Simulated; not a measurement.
# LuMn6Ge6, r2SCAN: a self-consistent calculation at fixed positions

Program: an electronic-structure code (development build), plane waves with its own PAW datasets. The cell is a crystal's, with a point defect. It was generated, and needn't be a real material.

## Input

Lengths are in Å, energies in eV and positions fractional. Keys for the starting density, mixing and convergence are left out.

```yaml
crystal:
  lattice:
    - [2.663327, 4.519167, 0.00754]
    - [-2.625922, 4.497571, -0.03502]
    - [0.066431, -0.024764, 8.178396]
  atoms:
    - { symbol: Lu, position: [0.975986, 0.023863, 0.998908] }
    - { symbol: Mn, position: [0.528283, 0.538708, 0.230791] }
    - { symbol: Mn, position: [0.488232, 0.978975, 0.247465] }
    - { symbol: Mn, position: [0.000452, 0.509135, 0.244249] }
    - { symbol: Mn, position: [0.954455, 0.5438, 0.75298] }
    - { symbol: Mn, position: [0.532919, 0.979902, 0.765184] }
    - { symbol: Ge, position: [0.460133, 0.532042, 0.768387] }
    - { symbol: Ge, position: [0.333696, 0.359367, 0.485595] }
    - { symbol: Ge, position: [0.709215, 0.599782, 0.499891] }
    - { symbol: Ge, position: [0.322783, 0.315268, 0.966118] }
    - { symbol: Ge, position: [0.636544, 0.708246, 0.981215] }
    - { symbol: Ge, position: [0.021314, 0.016943, 0.317543] }
    - { symbol: Mn, position: [0.032358, 0.011957, 0.668808] }
kpoints:
  mp_grid: { grid: [4, 4, 3], shift: [0.0, 0.5, 0.0] }
magnetization:
  spin_polarized: false
scf:
  occupations: { method: fermi_dirac }
  lower_state_search: "off"
hamiltonian:
  pseudopotentials: { kind: paw }
  xc: r2scan
basis:
  ecutwfc: 500
```

## Result

- Free energy: -63977.9347 eV per cell, -4921.3796 eV per atom (its zero depends on the PAW datasets)
- Energy extrapolated to zero smearing: -63977.6421 eV per cell
- Valence electrons: 199
- k-points at the start of the run: 24
- Spin: not polarised

Electrons near each atom are the smooth valence density's integral over a sphere (radii in Å: Lu 1.40, Mn 1.40, Ge 1.40). The spheres may overlap, only waves up to 11 Å⁻¹ are summed, and the values aren't ionic charges.

| Atom | Electrons |
|---|---|
| Lu 1 | 23.04 |
| Mn 2 | 14.88 |
| Mn 3 | 14.85 |
| Mn 4 | 14.73 |
| Mn 5 | 15.00 |
| Mn 6 | 15.17 |
| Ge 7 | 13.45 |
| Ge 8 | 12.91 |
| Ge 9 | 13.10 |
| Ge 10 | 13.46 |
| Ge 11 | 13.66 |
| Ge 12 | 13.08 |
| Mn 13 | 14.32 |

Long-wave Fourier components of the smooth valence density, as its integral over the cell times exp(-iG·r), in electrons:

| h k l | d, Å | Re | Im |
|---|---|---|---|
| 0 0 1 | 8.178 | 16.4 | 2.60 |
| 1 0 0 | 4.578 | -0.97 | 3.18 |
| 0 1 0 | 4.545 | -3.05 | 5.96 |
| 1 1 0 | 4.508 | -5.31 | -12.5 |
| 0 0 2 | 4.089 | -21.8 | 8.86 |
| 1 0 1 | 4.014 | 1.28 | 2.35 |
| 0 1 -1 | 4.002 | 18.0 | 0.39 |
| 1 0 -1 | 3.977 | 3.21 | 2.52 |
| 1 1 -1 | 3.958 | 12.3 | 3.03 |
| 0 1 1 | 3.944 | 13.9 | 2.70 |
| 1 1 1 | 3.938 | -2.40 | -0.27 |
| 1 0 2 | 3.066 | 10.1 | -6.02 |
| 0 1 -2 | 3.066 | 1.45 | -10.4 |
| 1 1 -2 | 3.038 | 15.4 | 13.7 |

This state isn't known to be the ground state.
